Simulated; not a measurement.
# TmN, PBE: a self-consistent calculation at fixed positions

Program: an electronic-structure code (development build), plane waves with its own PAW datasets. The cell is a known structure type with other elements put in, then strained and with its atoms displaced. It was generated, and needn't be a real material.

## Input

Lengths are in Å, energies in eV and positions fractional. Keys for the starting density, mixing and convergence are left out.

```yaml
crystal:
  lattice:
    - [-0.042963, 2.390003, 2.369681]
    - [2.325749, 0.015472, 2.311246]
    - [2.364337, 2.370155, -0.023116]
  atoms:
    - { symbol: Tm, position: [0.967382, 0.980328, 0.120435] }
    - { symbol: "N", position: [0.433455, 0.507327, 0.549418] }
kpoints:
  mp_grid: { grid: [6, 7, 7], shift: [0.5, 0.5, 0.5] }
magnetization:
  spin_polarized: false
scf:
  occupations: { method: fermi_dirac }
  lower_state_search: "off"
hamiltonian:
  pseudopotentials: { kind: paw }
  xc: pbe
basis:
  ecutwfc: 420
```

## Result

- Free energy: -13297.6738 eV per cell, -6648.8369 eV per atom (its zero depends on the PAW datasets)
- Energy extrapolated to zero smearing: -13297.5233 eV per cell
- Valence electrons: 28
- k-points at the start of the run: 147
- Spin: not polarised

Electrons near each atom are the smooth valence density's integral over a sphere (radii in Å: Tm 1.40, N 1.02). The spheres may overlap, only waves up to 11 Å⁻¹ are summed, and the values aren't ionic charges.

| Atom | Electrons |
|---|---|
| Tm 1 | 21.22 |
| N 2 | 4.89 |

Long-wave Fourier components of the smooth valence density, as its integral over the cell times exp(-iG·r), in electrons:

| h k l | d, Å | Re | Im |
|---|---|---|---|
| 1 0 0 | 2.776 | 11.7 | 1.73 |
| 0 0 1 | 2.745 | 7.76 | -9.26 |
| 1 1 1 | 2.709 | 10.3 | -6.34 |
| 0 1 0 | 2.686 | 11.4 | 1.96 |
| 1 0 1 | 2.372 | 14.1 | -6.69 |
| 0 1 1 | 2.365 | 13.4 | -8.86 |
| 1 1 0 | 2.351 | 15.1 | 5.28 |
| 1 0 -1 | 1.697 | 6.53 | 8.78 |
| 2 1 1 | 1.682 | 10.4 | -1.43 |
| 1 -1 0 | 1.676 | 10.6 | 1.39 |
| 1 1 2 | 1.674 | 4.88 | -9.01 |
| 0 1 -1 | 1.657 | 7.20 | 7.47 |
| 1 2 1 | 1.639 | 10.0 | -2.71 |
| 1 -1 -1 | 1.442 | 4.44 | 5.05 |

This state isn't known to be the ground state.
